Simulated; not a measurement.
# YBaFe2O5, a composed functional: a self-consistent calculation at fixed positions

Program: an electronic-structure code (development build), plane waves with its own PAW datasets. The cell is strained, with displaced atoms. It was generated, and needn't be a real material.

## Input

Lengths are in Å, energies in eV and positions fractional. Keys for the starting density, mixing and convergence are left out.

```yaml
crystal:
  lattice:
    - [3.899797, 0.07928, 0.109677]
    - [0.07888, 3.90897, -0.047701]
    - [0.21095, -0.092212, 7.450954]
  atoms:
    - { symbol: "Y", position: [0.938017, 0.011666, 0.512072] }
    - { symbol: Ba, position: [0.979825, 0.010042, 0.007616] }
    - { symbol: Fe, position: [0.482098, 0.515346, 0.271289] }
    - { symbol: Fe, position: [0.505796, 0.499582, 0.748669] }
    - { symbol: O, position: [0.504933, 0.504553, 0.008742] }
    - { symbol: O, position: [0.508056, 0.033121, 0.335658] }
    - { symbol: O, position: [0.508125, 0.980583, 0.668511] }
    - { symbol: O, position: [0.966714, 0.481166, 0.313102] }
    - { symbol: O, position: [0.035838, 0.479167, 0.690178] }
kpoints:
  mp_grid: { grid: [3, 3, 2], shift: [0, 0, 0] }
magnetization:
  spin_polarized: false
scf:
  occupations: { method: cold, width: 0.0241 }
hamiltonian:
  pseudopotentials: { kind: paw }
  xc: { preset: r2scan0, exx: 0.326 }
basis:
  ecutwfc: 500
```

## Result

The hybrid ran on the mesh above. Its free energy and density were then corrected to a 5×5×3 mesh, by adding the change that an r2SCAN run showed between the two meshes.

- Free energy: -21634.4673 eV per cell, -2403.8297 eV per atom (its zero depends on the PAW datasets)
- Valence electrons: 83
- k-points at the start of the run: 10
- Spin: not polarised

Electrons near each atom are the smooth valence density's integral over a sphere (radii in Å: Y 1.40, Ba 1.40, Fe 1.40, O 0.95). The spheres may overlap, only waves up to 11 Å⁻¹ are summed, and the values aren't ionic charges.

| Atom | Electrons |
|---|---|
| Y 1 | 9.15 |
| Ba 2 | 7.35 |
| Fe 3 | 16.08 |
| Fe 4 | 16.06 |
| O 5 | 5.74 |
| O 6 | 5.78 |
| O 7 | 5.83 |
| O 8 | 5.76 |
| O 9 | 5.77 |

Long-wave Fourier components of the smooth valence density, as the integral over the cell of the density times exp(-iG·r), in electrons:

| h k l | d, Å | Re | Im |
|---|---|---|---|
| 0 0 1 | 7.440 | -7.78 | 0.25 |
| 0 1 0 | 3.906 | -18.9 | -1.22 |
| 1 0 0 | 3.893 | -19.4 | 2.85 |
| 0 0 2 | 3.720 | -20.9 | 1.39 |
| 1 0 1 | 3.533 | -3.31 | -1.44 |
| 0 1 -1 | 3.496 | -6.19 | 0.42 |
| 0 1 1 | 3.421 | -6.44 | 1.30 |
| 1 0 -1 | 3.371 | -3.43 | -1.89 |
| 1 1 0 | 2.816 | 16.6 | 1.06 |
| 1 0 2 | 2.770 | 21.9 | -0.20 |
| 0 1 -2 | 2.730 | 25.4 | 2.78 |
| 1 -1 0 | 2.701 | 15.4 | 5.56 |
| 0 1 2 | 2.659 | 26.4 | -3.61 |
| 1 1 1 | 2.654 | 8.33 | -1.85 |

This state isn't known to be the ground state. Spin polarisation was switched off, and a magnetic state may lie much lower.
